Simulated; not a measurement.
# H8Cl2N4Zn, a composed functional: a self-consistent calculation at fixed positions

Program: an electronic-structure code (development build), plane waves with its own PAW datasets. The cell is disordered. It was generated, and needn't be a real material.

## Input

Lengths are in Å, energies in eV and positions fractional. Keys for the starting density, mixing and convergence are left out.

```yaml
crystal:
  lattice:
    - [4.865491, 0.397988, 0.750732]
    - [-0.939334, 6.302428, -0.349704]
    - [0.001182, -0.63546, 4.69275]
  atoms:
    - { symbol: H, position: [0.642294, 0.19871, 0.329753] }
    - { symbol: H, position: [0.660801, 0.102545, 0.821717] }
    - { symbol: H, position: [0.020355, 0.685946, 0.48273] }
    - { symbol: H, position: [0.487649, 0.246928, 0.084395] }
    - { symbol: Cl, position: [0.186089, 0.063287, 0.837211] }
    - { symbol: Cl, position: [0.595331, 0.880269, 0.429878] }
    - { symbol: "N", position: [0.395943, 0.566803, 0.125179] }
    - { symbol: "N", position: [0.695842, 0.632285, 0.742193] }
    - { symbol: "N", position: [0.125928, 0.678516, 0.853749] }
    - { symbol: "N", position: [0.822392, 0.464159, 0.072354] }
    - { symbol: H, position: [0.398164, 0.423373, 0.738292] }
    - { symbol: H, position: [0.678503, 0.326721, 0.728685] }
    - { symbol: H, position: [0.782886, 0.018225, 0.065025] }
    - { symbol: H, position: [0.491042, 0.912874, 0.00771] }
    - { symbol: Zn, position: [0.086518, 0.308496, 0.420156] }
kpoints:
  mp_grid: { grid: [4, 3, 4], shift: [0.5, 0.0, 0.5] }
magnetization:
  spin_polarized: false
scf:
  occupations: { method: fermi_dirac, width: 0.092 }
  lower_state_search: "off"
hamiltonian:
  pseudopotentials: { kind: paw }
  xc: { exchange: r2scan, correlation: pbe }
basis:
  ecutwfc: 500
```

## Result

- Free energy: -7128.3956 eV per cell, -475.2264 eV per atom (its zero depends on the PAW datasets)
- Energy extrapolated to zero smearing: -7128.3248 eV per cell
- Valence electrons: 54
- k-points at the start of the run: 24
- Spin: not polarised

Electrons near each atom are the smooth valence density's integral over a sphere (radii in Å: H 0.66, Cl 1.28, N 1.02, Zn 1.40). The spheres may overlap, only waves up to 11 Å⁻¹ are summed, and the values aren't ionic charges.

| Atom | Electrons |
|---|---|
| H 1 | 0.50 |
| H 2 | 0.49 |
| H 3 | 0.40 |
| H 4 | 0.45 |
| Cl 5 | 6.14 |
| Cl 6 | 6.09 |
| N 7 | 4.19 |
| N 8 | 4.18 |
| N 9 | 4.17 |
| N 10 | 4.18 |
| H 11 | 0.45 |
| H 12 | 0.47 |
| H 13 | 0.43 |
| H 14 | 0.41 |
| Zn 15 | 10.66 |

Long-wave Fourier components of the smooth valence density, as its integral over the cell times exp(-iG·r), in electrons:

| h k l | d, Å | Re | Im |
|---|---|---|---|
| 0 1 0 | 6.262 | -6.54 | -2.25 |
| 1 0 0 | 4.885 | 3.82 | -2.74 |
| 0 0 1 | 4.613 | -0.56 | 0.83 |
| 0 1 -1 | 4.079 | 2.91 | 2.22 |
| 1 -1 0 | 3.946 | 1.31 | 7.52 |
| 1 1 0 | 3.763 | -8.55 | -9.82 |
| 1 0 1 | 3.593 | -2.60 | 0.96 |
| 0 1 1 | 3.433 | -8.04 | 8.32 |
| 1 -1 1 | 3.383 | 9.18 | -9.64 |
| 1 0 -1 | 3.157 | -3.62 | -0.20 |
| 0 2 0 | 3.131 | -1.19 | -0.13 |
| 1 1 -1 | 2.928 | 10.7 | 0.35 |
| 1 1 1 | 2.905 | 10.1 | 5.62 |
| 0 2 -1 | 2.837 | 0.68 | -10.9 |

This state isn't known to be the ground state.
